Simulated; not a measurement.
# Tl3AsS3, PBE: a self-consistent calculation at fixed positions

Program: an electronic-structure code (development build), plane waves with its own PAW datasets. The cell is a slab in vacuum. It was generated, and needn't be a real material.

## Input

Lengths are in Å, energies in eV and positions fractional. Keys for the starting density, mixing and convergence are left out.

```yaml
crystal:
  lattice:
    - [5.943743, 0.0, 0.0]
    - [-1.623632, -5.784369, 0.0]
    - [0.0, 0.0, 20.51185976]
  atoms:
    - { symbol: Tl, position: [0.846834, 0.861939, 0.46669992] }
    - { symbol: Tl, position: [0.685834, 0.32479, 0.56541149] }
    - { symbol: Tl, position: [0.301488, 0.709257, 0.56369057] }
    - { symbol: As, position: [0.371566, 0.377574, 0.42103638] }
    - { symbol: S, position: [0.099614, 0.125861, 0.58560559] }
    - { symbol: S, position: [0.358772, 0.003616, 0.41439441] }
    - { symbol: S, position: [0.995951, 0.370081, 0.41907706] }
kpoints:
  mp_grid: { grid: [3, 3, 1], shift: [0.0, 0.0, 0.0] }
magnetization:
  spin_polarized: false
scf:
  occupations: { method: fermi_dirac, width: 0.0158 }
  lower_state_search: "off"
hamiltonian:
  pseudopotentials: { kind: paw }
  xc: pbe
efield:
  axis: 3
  dipole_correction: true
  amplitude: 0.008
basis:
  ecutwfc: 420
```

## Result

- Free energy: -41894.7648 eV per cell, -5984.9664 eV per atom (its zero depends on the PAW datasets)
- Energy extrapolated to zero smearing: -41894.7648 eV per cell
- Valence electrons: 72
- k-points at the start of the run: 5
- Spin: not polarised

Electrons near each atom are the smooth valence density's integral over a sphere (radii in Å: Tl 1.40, As 1.40, S 1.32). The spheres may overlap, only waves up to 11 Å⁻¹ are summed, and the values aren't ionic charges.

| Atom | Electrons |
|---|---|
| Tl 1 | 11.16 |
| Tl 2 | 11.12 |
| Tl 3 | 11.12 |
| As 4 | 13.96 |
| S 5 | 5.07 |
| S 6 | 5.19 |
| S 7 | 5.20 |

Long-wave Fourier components of the smooth valence density, as its integral over the cell times exp(-iG·r), in electrons:

| h k l | d, Å | Re | Im |
|---|---|---|---|
| 0 0 1 | 20.512 | -64.3 | -2.53 |
| 0 0 2 | 10.256 | 43.9 | 4.10 |
| 0 0 3 | 6.837 | -17.8 | -4.20 |
| 0 1 0 | 5.784 | -4.85 | -7.44 |
| 1 0 0 | 5.723 | -4.53 | -7.62 |
| 0 1 1 | 5.567 | 1.32 | 6.55 |
| 0 1 -1 | 5.567 | 6.83 | 4.44 |
| 1 0 1 | 5.512 | 0.82 | 7.07 |
| 1 0 -1 | 5.512 | 6.74 | 4.29 |
| 0 0 4 | 5.128 | -6.36 | 2.97 |
| 0 1 2 | 5.038 | 2.69 | -1.81 |
| 0 1 -2 | 5.038 | -6.42 | 0.91 |
| 1 0 2 | 4.997 | 3.06 | -2.49 |
| 1 0 -2 | 4.997 | -6.39 | 1.15 |

This state isn't known to be the ground state.
